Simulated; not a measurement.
# Ba2O6NaOs, r2SCAN: a self-consistent calculation at fixed positions

Program: an electronic-structure code (development build), plane waves with its own PAW datasets. The cell is a slab in vacuum. It was generated, and needn't be a real material.

## Input

Lengths are in Å, energies in eV and positions fractional. Keys for the starting density, mixing and convergence are left out.

```yaml
crystal:
  lattice:
    - [5.891729, 0.0, 0.0]
    - [-3.070304, 5.047493, 0.0]
    - [0.0, 0.0, 20.56580046]
  atoms:
    - { symbol: Ba, position: [0.542078, 0.492724, 0.52233585] }
    - { symbol: Ba, position: [0.197411, 0.772077, 0.41330752] }
    - { symbol: O, position: [0.166305, 0.282531, 0.42873228] }
    - { symbol: O, position: [0.0108, 0.428608, 0.51914915] }
    - { symbol: O, position: [0.545565, 0.941871, 0.51956823] }
    - { symbol: O, position: [0.727134, 0.846796, 0.4178386] }
    - { symbol: O, position: [0.032639, 0.972566, 0.52085983] }
    - { symbol: O, position: [0.771621, 0.320816, 0.41758168] }
    - { symbol: Na, position: [0.187635, 0.748666, 0.58669248] }
    - { symbol: Os, position: [0.85628, 0.092007, 0.47884382] }
kpoints:
  mp_grid: { grid: [4, 4, 1], shift: [0.0, 0.5, 0.0] }
magnetization:
  spin_polarized: false
scf:
  occupations: { method: fermi_dirac }
  lower_state_search: "off"
hamiltonian:
  pseudopotentials: { kind: paw }
  xc: r2scan
efield:
  axis: 3
  dipole_correction: true
basis:
  ecutwfc: 500
```

## Result

- Free energy: -28227.6527 eV per cell, -2822.7653 eV per atom (its zero depends on the PAW datasets)
- Energy extrapolated to zero smearing: -28227.5583 eV per cell
- Valence electrons: 81
- k-points at the start of the run: 8
- Spin: not polarised

Electrons near each atom are the smooth valence density's integral over a sphere (radii in Å: Ba 1.40, O 0.95, Na 1.40, Os 1.40). The spheres may overlap, only waves up to 11 Å⁻¹ are summed, and the values aren't ionic charges.

| Atom | Electrons |
|---|---|
| Ba 1 | 7.37 |
| Ba 2 | 7.34 |
| O 3 | 5.71 |
| O 4 | 5.74 |
| O 5 | 5.83 |
| O 6 | 5.76 |
| O 7 | 5.82 |
| O 8 | 5.60 |
| Na 9 | 8.41 |
| Os 10 | 16.70 |

Long-wave Fourier components of the smooth valence density, as the integral over the cell of the density times exp(-iG·r), in electrons:

| h k l | d, Å | Re | Im |
|---|---|---|---|
| 0 0 1 | 20.566 | -74.8 | -7.52 |
| 0 0 2 | 10.283 | 58.2 | 12.4 |
| 0 0 3 | 6.855 | -36.7 | -12.8 |
| 1 -1 0 | 5.143 | -6.96 | 14.6 |
| 0 0 4 | 5.141 | 16.3 | 9.01 |
| 0 1 0 | 5.048 | 9.94 | 1.33 |
| 1 0 0 | 5.034 | 15.0 | 4.57 |
| 1 -1 1 | 4.989 | 9.42 | -16.3 |
| 1 -1 -1 | 4.989 | 1.38 | -12.8 |
| 0 1 1 | 4.902 | -14.1 | -1.82 |
| 0 1 -1 | 4.902 | -5.30 | 1.74 |
| 1 0 1 | 4.889 | -8.80 | -7.03 |
| 1 0 -1 | 4.889 | -18.9 | -3.52 |
| 1 -1 2 | 4.600 | -8.70 | 17.5 |

This state isn't known to be the ground state.
